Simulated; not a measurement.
# Si2BiMn2, a composed functional: a self-consistent calculation at fixed positions

Program: an electronic-structure code (development build), plane waves with its own PAW datasets. The cell is a known structure type with other elements put in, at an estimated volume. It was generated, and needn't be a real material.

## Input

Lengths are in Å, energies in eV and positions fractional. Keys for the starting density, mixing and convergence are left out.

```yaml
crystal:
  lattice:
    - [0.0, 4.006199, 0.0]
    - [4.006199, 0.0, 0.0]
    - [2.003099, 2.003099, -5.23321]
  atoms:
    - { symbol: Si, position: [0.3786, 0.3786, 0.2428] }
    - { symbol: Si, position: [0.6214, 0.6214, 0.7572] }
    - { symbol: Bi, position: [0.0, 0.0, 0.0] }
    - { symbol: Mn, position: [0.75, 0.25, 0.5] }
    - { symbol: Mn, position: [0.25, 0.75, 0.5] }
kpoints:
  mp_grid: { grid: [5, 5, 4], shift: [0.5, 0.5, 0.5] }
magnetization:
  spin_polarized: false
scf:
  occupations: { method: gaussian, width: 0.024 }
  lower_state_search: "off"
hamiltonian:
  pseudopotentials: { kind: paw }
  xc: { exchange: r2scan, correlation: pbe }
basis:
  ecutwfc: 500
```

## Result

- Free energy: -21491.3429 eV per cell, -4298.2686 eV per atom (its zero depends on the PAW datasets)
- Energy extrapolated to zero smearing: -21491.3415 eV per cell
- Valence electrons: 53
- k-points at the start of the run: 30
- Spin: not polarised

Electrons near each atom are the smooth valence density's integral over a sphere (radii in Å: Si 1.40, Bi 1.40, Mn 1.40). The spheres may overlap, only waves up to 11 Å⁻¹ are summed, and the values aren't ionic charges.

| Atom | Electrons |
|---|---|
| Si 1 | 3.65 |
| Si 2 | 3.65 |
| Bi 3 | 12.67 |
| Mn 4 | 14.67 |
| Mn 5 | 14.67 |

Long-wave Fourier components of the smooth valence density, as its integral over the cell times exp(-iG·r), in electrons:

| h k l | d, Å | Re | Im |
|---|---|---|---|
| 0 0 1 | 5.233 | -14.4 | 0.00 |
| 0 1 0 | 3.741 | 7.03 | 0.00 |
| 1 0 0 | 3.741 | 7.03 | 0.00 |
| 0 1 1 | 3.741 | 7.03 | 0.00 |
| 1 0 1 | 3.741 | 7.03 | 0.00 |
| 1 1 1 | 2.833 | -10.8 | 0.00 |
| 1 -1 0 | 2.833 | -10.8 | 0.00 |
| 0 1 2 | 2.631 | 7.69 | 0.00 |
| 0 1 -1 | 2.631 | 7.69 | 0.00 |
| 1 0 2 | 2.631 | 7.69 | 0.00 |
| 1 0 -1 | 2.631 | 7.69 | 0.00 |
| 0 0 2 | 2.617 | 24.3 | 0.00 |
| 1 1 0 | 2.491 | 24.5 | 0.00 |
| 1 1 2 | 2.491 | 24.5 | 0.00 |

This state isn't known to be the ground state.
